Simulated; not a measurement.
# SeH, PBE: a self-consistent calculation at fixed positions

Program: an electronic-structure code (development build), plane waves with its own PAW datasets. The system is an isolated atom, molecule or cluster in a periodic box.

## Input

Lengths are in Å, energies in eV and positions fractional. Keys for the starting density, mixing and convergence are left out.

```yaml
crystal:
  lattice:
    - [11.095209, 0.0, 0.0]
    - [0.0, 10.406282, 0.0]
    - [0.0, 0.0, 10.582697]
  atoms:
    - { symbol: Se, position: [0.458610639, 0.473835538, 0.449601517], spin: 1.0 }
    - { symbol: H, position: [0.541389361, 0.526164462, 0.550398483] }
kpoints:
  mp_grid: { grid: [1, 1, 1], shift: [0.0, 0.0, 0.0] }
magnetization:
  spin_polarized: true
scf:
  occupations: { method: fermi_dirac }
hamiltonian:
  pseudopotentials: { kind: paw }
  xc: pbe
basis:
  ecutwfc: 420
```

## Result

- Free energy: -5483.5217 eV per cell, -2741.7608 eV per atom (its zero depends on the PAW datasets)
- Energy extrapolated to zero smearing: -5483.4522 eV per cell
- Valence electrons: 17
- k-points at the start of the run: 1
- Spin: collinear
- Total spin moment of the cell: about 1.0 μB

Electrons near each atom are the smooth valence density's integral over a sphere (radii in Å: Se 1.40, H 0.66). The spheres may overlap, only waves up to 11 Å⁻¹ are summed, and the values aren't ionic charges. The spin moments are the program's own, from other spheres that don't overlap.

| Atom | Electrons | Spin moment, μB |
|---|---|---|
| Se 1 | 14.83 | 0.10 |
| H 2 | 0.67 | -0.01 |

Long-wave Fourier components of the smooth valence density, as its integral over the cell times exp(-iG·r), in electrons:

| h k l | d, Å | Re | Im |
|---|---|---|---|
| 1 0 0 | 11.095 | -15.9 | -3.75 |
| 0 0 1 | 10.583 | -15.6 | -4.53 |
| 0 1 0 | 10.406 | -16.1 | -2.37 |
| 1 0 1 | 7.658 | 13.3 | 7.69 |
| 1 0 -1 | 7.658 | 15.7 | -0.79 |
| 1 1 0 | 7.590 | 14.4 | 5.78 |
| 1 -1 0 | 7.590 | 15.7 | 1.34 |
| 0 1 1 | 7.420 | 14.0 | 6.48 |
| 0 1 -1 | 7.420 | 15.5 | -2.12 |
| 1 1 1 | 6.168 | -11.3 | -9.18 |
| 1 1 -1 | 6.168 | -15.1 | -1.45 |
| 1 -1 1 | 6.168 | -14.0 | -5.42 |
| 1 -1 -1 | 6.168 | -14.8 | 2.96 |
| 2 0 0 | 5.548 | 12.9 | 6.57 |

This state isn't known to be the ground state.
